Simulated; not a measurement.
# Sb3Se2Co2, r2SCAN: a self-consistent calculation at fixed positions

Program: an electronic-structure code (development build), plane waves with its own PAW datasets. The cell is a known structure type with other elements put in, at an estimated volume. It was generated, and needn't be a real material.

## Input

Lengths are in Å, energies in eV and positions fractional. Keys for the starting density, mixing and convergence are left out.

```yaml
crystal:
  lattice:
    - [2.894277, 5.01303, 0.0]
    - [-2.894277, 5.01303, 0.0]
    - [0.0, -3.34202, 4.907703]
  atoms:
    - { symbol: Sb, position: [0.0, 0.0, 0.5] }
    - { symbol: Sb, position: [0.5, 0.0, 0.5] }
    - { symbol: Sb, position: [0.0, 0.5, 0.5] }
    - { symbol: Se, position: [0.2809, 0.2809, 0.8427] }
    - { symbol: Se, position: [0.7191, 0.7191, 0.1573] }
    - { symbol: Co, position: [0.5, 0.5, 0.5] }
    - { symbol: Co, position: [0.0, 0.0, 0.0] }
kpoints:
  mp_grid: { grid: [4, 4, 4], shift: [0.0, 0.0, 0.5] }
magnetization:
  spin_polarized: false
scf:
  occupations: { method: fermi_dirac, width: 0.0831 }
  lower_state_search: "off"
hamiltonian:
  pseudopotentials: { kind: paw }
  xc: r2scan
basis:
  ecutwfc: 500
```

## Result

- Free energy: -40704.4459 eV per cell, -5814.9208 eV per atom (its zero depends on the PAW datasets)
- Energy extrapolated to zero smearing: -40704.3248 eV per cell
- Valence electrons: 111
- k-points at the start of the run: 10
- Spin: not polarised

Electrons near each atom are the smooth valence density's integral over a sphere (radii in Å: Sb 1.40, Se 1.40, Co 1.39). The spheres may overlap, only waves up to 11 Å⁻¹ are summed, and the values aren't ionic charges.

| Atom | Electrons |
|---|---|
| Sb 1 | 13.49 |
| Sb 2 | 13.49 |
| Sb 3 | 13.49 |
| Se 4 | 15.59 |
| Se 5 | 15.59 |
| Co 6 | 16.25 |
| Co 7 | 16.14 |

Long-wave Fourier components of the smooth valence density, as its integral over the cell times exp(-iG·r), in electrons:

| h k l | d, Å | Re | Im |
|---|---|---|---|
| 0 0 1 | 4.908 | -20.7 | 0.00 |
| 1 1 -1 | 4.745 | 6.53 | 0.00 |
| 0 1 0 | 4.745 | 6.53 | 0.00 |
| 1 0 0 | 4.745 | 6.53 | 0.00 |
| 1 1 0 | 4.144 | -6.06 | 0.00 |
| 0 1 -1 | 4.144 | -6.06 | 0.00 |
| 1 0 -1 | 4.144 | -6.06 | 0.00 |
| 0 1 1 | 2.967 | 31.8 | 0.00 |
| 1 0 1 | 2.967 | 31.8 | 0.00 |
| 1 1 -2 | 2.967 | 31.8 | 0.00 |
| 1 2 -1 | 2.894 | 37.4 | 0.00 |
| 2 1 -1 | 2.894 | 37.4 | 0.00 |
| 1 -1 0 | 2.894 | 37.4 | 0.00 |
| 0 1 -2 | 2.539 | -8.53 | 0.00 |

This state isn't known to be the ground state.
